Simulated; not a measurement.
# Cd3O7Be2, r2SCAN: a self-consistent calculation at fixed positions

Program: an electronic-structure code (development build), plane waves with its own PAW datasets. The cell is a stack of two films. It was generated, and needn't be a real material.

## Input

Lengths are in Å, energies in eV and positions fractional. Keys for the starting density, mixing and convergence are left out.

```yaml
crystal:
  lattice:
    - [3.275515, 0.001007, 0.007319]
    - [1.63863, 2.844625, 0.004244]
    - [0.032082, 0.00296, 14.366479]
  atoms:
    - { symbol: Cd, position: [0.84833, 0.551108, 0.148337] }
    - { symbol: Cd, position: [0.17873, 0.89758, 0.358753] }
    - { symbol: Cd, position: [0.515685, 0.155755, 0.553541] }
    - { symbol: O, position: [0.284, 0.771103, 0.051886] }
    - { symbol: O, position: [0.639099, 0.124464, 0.241241] }
    - { symbol: O, position: [0.941089, 0.568381, 0.452999] }
    - { symbol: Be, position: [0.061329, 0.243652, 0.730877] }
    - { symbol: Be, position: [0.420065, 0.440544, 0.903892] }
    - { symbol: O, position: [0.482146, 0.415681, 0.775451] }
    - { symbol: O, position: [0.741265, 0.785469, 0.943644] }
    - { symbol: O, position: [0.844413, 0.769956, 0.680519] }
    - { symbol: O, position: [0.044589, 0.127927, 0.858989] }
kpoints:
  mp_grid: { grid: [6, 6, 2], shift: [0.5, 0.5, 0.5] }
magnetization:
  spin_polarized: false
scf:
  occupations: { method: cold, width: 0.1424 }
  lower_state_search: "off"
hamiltonian:
  pseudopotentials: { kind: paw }
  xc: r2scan
basis:
  ecutwfc: 500
```

## Result

- Free energy: -28961.1215 eV per cell, -2413.4268 eV per atom (its zero depends on the PAW datasets)
- Energy extrapolated to zero smearing: -28961.1201 eV per cell
- Valence electrons: 106
- k-points at the start of the run: 36
- Spin: not polarised

Electrons near each atom are the smooth valence density's integral over a sphere (radii in Å: Cd 1.40, O 0.95, Be 1.31). The spheres may overlap, only waves up to 11 Å⁻¹ are summed, and the values aren't ionic charges.

| Atom | Electrons |
|---|---|
| Cd 1 | 18.78 |
| Cd 2 | 18.70 |
| Cd 3 | 18.71 |
| O 4 | 5.44 |
| O 5 | 5.60 |
| O 6 | 5.65 |
| Be 7 | 2.83 |
| Be 8 | 2.28 |
| O 9 | 5.57 |
| O 10 | 5.40 |
| O 11 | 5.62 |
| O 12 | 5.48 |

Long-wave Fourier components of the smooth valence density, as its integral over the cell times exp(-iG·r), in electrons:

| h k l | d, Å | Re | Im |
|---|---|---|---|
| 0 0 1 | 14.366 | -9.77 | -13.2 |
| 0 0 2 | 7.183 | 2.03 | -4.23 |
| 0 0 3 | 4.789 | -10.3 | -1.57 |
| 0 0 4 | 3.592 | -15.2 | -5.65 |
| 0 0 5 | 2.873 | 1.77 | 26.5 |
| 0 1 0 | 2.844 | 5.33 | 6.72 |
| 1 1 0 | 2.839 | -7.03 | 3.21 |
| 1 0 0 | 2.838 | 2.63 | 6.76 |
| 0 1 1 | 2.790 | -3.24 | 10.5 |
| 0 1 -1 | 2.790 | -25.4 | 7.93 |
| 1 1 1 | 2.788 | -13.0 | -17.5 |
| 1 0 1 | 2.786 | 6.80 | -2.81 |
| 1 1 -1 | 2.783 | 12.5 | -12.6 |
| 1 0 -1 | 2.782 | 10.1 | 20.0 |

This state isn't known to be the ground state.
